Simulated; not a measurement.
# Fe2V2O8, PBE +U: a self-consistent calculation at fixed positions

Program: an electronic-structure code (development build), plane waves with its own PAW datasets. The cell matches entry 1544379 of the Crystallography Open Database, at 1.007 times its volume per atom.

## Input

Lengths are in Å, energies in eV and positions fractional. Keys for the starting density, mixing and convergence are left out.

```yaml
crystal:
  lattice:
    - [2.82036178, 4.14525635, 0.0]
    - [2.82036178, -4.14525635, 0.0]
    - [0.0, 0.0, -6.12518199]
  atoms:
    - { symbol: Fe, position: [0.0, 0.0, 0.0], spin: 4.0 }
    - { symbol: Fe, position: [0.0, 0.0, 0.5], spin: -4.0 }
    - { symbol: V, position: [0.3599, 0.6401, 0.75], spin: 2.0 }
    - { symbol: V, position: [0.6401, 0.3599, 0.25], spin: -2.0 }
    - { symbol: O, position: [0.2413, 0.7587, 0.9676], spin: 0.0 }
    - { symbol: O, position: [0.7587, 0.2413, 0.4676], spin: 0.0 }
    - { symbol: O, position: [0.7587, 0.2413, 0.0324], spin: 0.0 }
    - { symbol: O, position: [0.2413, 0.7587, 0.5324], spin: 0.0 }
    - { symbol: O, position: [0.2154, 0.2552, 0.75], spin: 0.0 }
    - { symbol: O, position: [0.7846, 0.7448, 0.25], spin: 0.0 }
    - { symbol: O, position: [0.2552, 0.2154, 0.25], spin: 0.0 }
    - { symbol: O, position: [0.7448, 0.7846, 0.75], spin: 0.0 }
kpoints:
  mp_grid: { grid: [4, 4, 3], shift: [0.0, 0.0, 0.0] }
magnetization:
  spin_polarized: true
scf:
  occupations: { method: fermi_dirac }
hamiltonian:
  pseudopotentials: { kind: paw }
  xc: pbe
  hubbard:
    projectors: all-electron-ortho-atomic
    sites:
      - { species: Fe, l: d, u_eff: 4.33 }
      - { species: V, l: d, u_eff: 3.55 }
basis:
  ecutwfc: 420
```

## Result

- Free energy: -19316.7476 eV per cell, -1609.7290 eV per atom (its zero depends on the PAW datasets)
- Energy extrapolated to zero smearing: -19316.7476 eV per cell
- Valence electrons: 106
- k-points at the start of the run: 17
- Spin: collinear
- Total spin moment of the cell: about 0.0 μB

Electrons near each atom are the smooth valence density's integral over a sphere (radii in Å: Fe 1.40, V 1.40, O 0.95). The spheres may overlap, only waves up to 11 Å⁻¹ are summed, and the values aren't ionic charges. The spin moments are the program's own, from other spheres that don't overlap.

| Atom | Electrons | Spin moment, μB |
|---|---|---|
| Fe 1 | 15.62 | 3.94 |
| Fe 2 | 15.62 | -3.94 |
| V 3 | 14.64 | 0.00 |
| V 4 | 14.64 | 0.00 |
| O 5 | 5.75 | 0.06 |
| O 6 | 5.75 | -0.06 |
| O 7 | 5.75 | 0.06 |
| O 8 | 5.75 | -0.06 |
| O 9 | 5.75 | 0.00 |
| O 10 | 5.75 | 0.00 |
| O 11 | 5.75 | 0.00 |
| O 12 | 5.75 | 0.00 |

Long-wave Fourier components of the smooth valence density, as its integral over the cell times exp(-iG·r), in electrons:

| h k l | d, Å | Re | Im |
|---|---|---|---|
| 0 1 0 | 4.664 | 16.7 | 0.00 |
| 1 0 0 | 4.664 | 16.7 | 0.00 |
| 1 -1 0 | 4.145 | 21.2 | 0.00 |
| 0 1 1 | 3.711 | -18.0 | 0.00 |
| 0 1 -1 | 3.711 | 18.0 | 0.00 |
| 1 0 1 | 3.711 | 18.0 | 0.00 |
| 1 0 -1 | 3.711 | -18.0 | 0.00 |
| 1 -1 1 | 3.433 | -21.7 | 0.00 |
| 1 -1 -1 | 3.433 | 21.7 | 0.00 |
| 0 0 2 | 3.063 | 4.21 | 0.00 |
| 1 1 0 | 2.820 | 37.1 | 0.00 |
| 0 1 2 | 2.560 | 28.8 | 0.00 |
| 0 1 -2 | 2.560 | 28.8 | 0.00 |
| 1 0 2 | 2.560 | 28.8 | 0.00 |

This state isn't known to be the ground state.
